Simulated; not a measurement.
# Fe4Ti4O12, PBE +U: a self-consistent calculation at fixed positions

Program: an electronic-structure code (development build), plane waves with its own PAW datasets. The cell matches entry 9000910 of the Crystallography Open Database, at 0.994 times its volume per atom.

## Input

Lengths are in Å, energies in eV and positions fractional. Keys for the starting density, mixing and convergence are left out.

```yaml
crystal:
  lattice:
    - [5.1311026, 2.96245025, 9.46471457]
    - [-2.5655513, 1.48122513, 4.73235728]
    - [0.0, -2.96244027, 4.73235728]
  atoms:
    - { symbol: Fe, position: [0.17866, 0.35732, 0.35732] }
    - { symbol: Fe, position: [0.67866, 0.35732, 0.35732] }
    - { symbol: Fe, position: [0.32134, 0.64268, 0.64268] }
    - { symbol: Fe, position: [0.82134, 0.64268, 0.64268] }
    - { symbol: Ti, position: [0.07374, 0.14748, 0.14748] }
    - { symbol: Ti, position: [0.57374, 0.14748, 0.14748] }
    - { symbol: Ti, position: [0.42626, 0.85252, 0.85252] }
    - { symbol: Ti, position: [0.92626, 0.85252, 0.85252] }
    - { symbol: O, position: [0.28171, 0.95099, 0.21984] }
    - { symbol: O, position: [0.78171, 0.95099, 0.21984] }
    - { symbol: O, position: [0.10992, 0.56342, 0.95099] }
    - { symbol: O, position: [0.60992, 0.56342, 0.95099] }
    - { symbol: O, position: [0.475495, 0.21984, 0.56342] }
    - { symbol: O, position: [0.975495, 0.21984, 0.56342] }
    - { symbol: O, position: [0.21829, 0.04901, 0.78016] }
    - { symbol: O, position: [0.71829, 0.04901, 0.78016] }
    - { symbol: O, position: [0.39008, 0.43658, 0.04901] }
    - { symbol: O, position: [0.89008, 0.43658, 0.04901] }
    - { symbol: O, position: [0.024505, 0.78016, 0.43658] }
    - { symbol: O, position: [0.524505, 0.78016, 0.43658] }
kpoints:
  mp_grid: { grid: [2, 4, 4], shift: [0.0, 0.0, 0.0] }
magnetization:
  spin_polarized: true
scf:
  occupations: { method: fermi_dirac }
hamiltonian:
  pseudopotentials: { kind: paw }
  xc: pbe
  hubbard:
    projectors: all-electron-ortho-atomic
    sites: [{ species: Ti, l: d, u_eff: 1.29 }]
basis:
  ecutwfc: 420
```

## Result

- Free energy: -34739.6047 eV per cell, -1736.9802 eV per atom (its zero depends on the PAW datasets)
- Energy extrapolated to zero smearing: -34739.4396 eV per cell
- Valence electrons: 184
- k-points at the start of the run: 20
- Spin: collinear
- Total spin moment of the cell: about 16.0 μB

Electrons near each atom are the smooth valence density's integral over a sphere (radii in Å: Fe 1.40, Ti 1.40, O 0.95). The spheres may overlap, only waves up to 11 Å⁻¹ are summed, and the values aren't ionic charges. The spin moments are the program's own, from other spheres that don't overlap.

| Atom | Electrons | Spin moment, μB |
|---|---|---|
| Fe 1 | 15.32 | 3.38 |
| Fe 2 | 15.32 | 3.38 |
| Fe 3 | 15.32 | 3.38 |
| Fe 4 | 15.32 | 3.38 |
| Ti 5 | 11.93 | 0.03 |
| Ti 6 | 11.93 | 0.03 |
| Ti 7 | 11.93 | 0.03 |
| Ti 8 | 11.93 | 0.03 |
| O 9 | 5.74 | 0.09 |
| O 10 | 5.74 | 0.09 |
| O 11 | 5.74 | 0.09 |
| O 12 | 5.74 | 0.09 |
| O 13 | 5.74 | 0.09 |
| O 14 | 5.74 | 0.09 |
| O 15 | 5.74 | 0.09 |
| O 16 | 5.74 | 0.09 |
| O 17 | 5.74 | 0.09 |
| O 18 | 5.74 | 0.09 |
| O 19 | 5.74 | 0.09 |
| O 20 | 5.74 | 0.09 |

Long-wave Fourier components of the smooth valence density, as its integral over the cell times exp(-iG·r), in electrons:

| h k l | d, Å | Re | Im |
|---|---|---|---|
| 2 1 1 | 4.732 | 7.44 | 0.00 |
| 0 1 0 | 4.241 | -6.78 | 0.00 |
| 2 0 0 | 4.241 | -6.78 | 0.00 |
| 0 0 1 | 4.241 | -6.78 | 0.00 |
| 2 1 0 | 3.767 | -26.6 | 0.00 |
| 2 0 1 | 3.767 | -26.6 | 0.00 |
| 0 1 1 | 3.767 | -26.6 | 0.00 |
| 4 1 1 | 2.773 | -57.1 | 0.00 |
| 2 2 1 | 2.773 | -57.1 | 0.00 |
| 2 1 2 | 2.773 | -57.1 | 0.00 |
| 0 1 -1 | 2.566 | 43.2 | 0.00 |
| 2 0 -1 | 2.566 | 43.2 | 0.00 |
| 2 -1 0 | 2.566 | 43.2 | 0.00 |
| 4 2 1 | 2.393 | 4.66 | 0.00 |

This state isn't known to be the ground state.
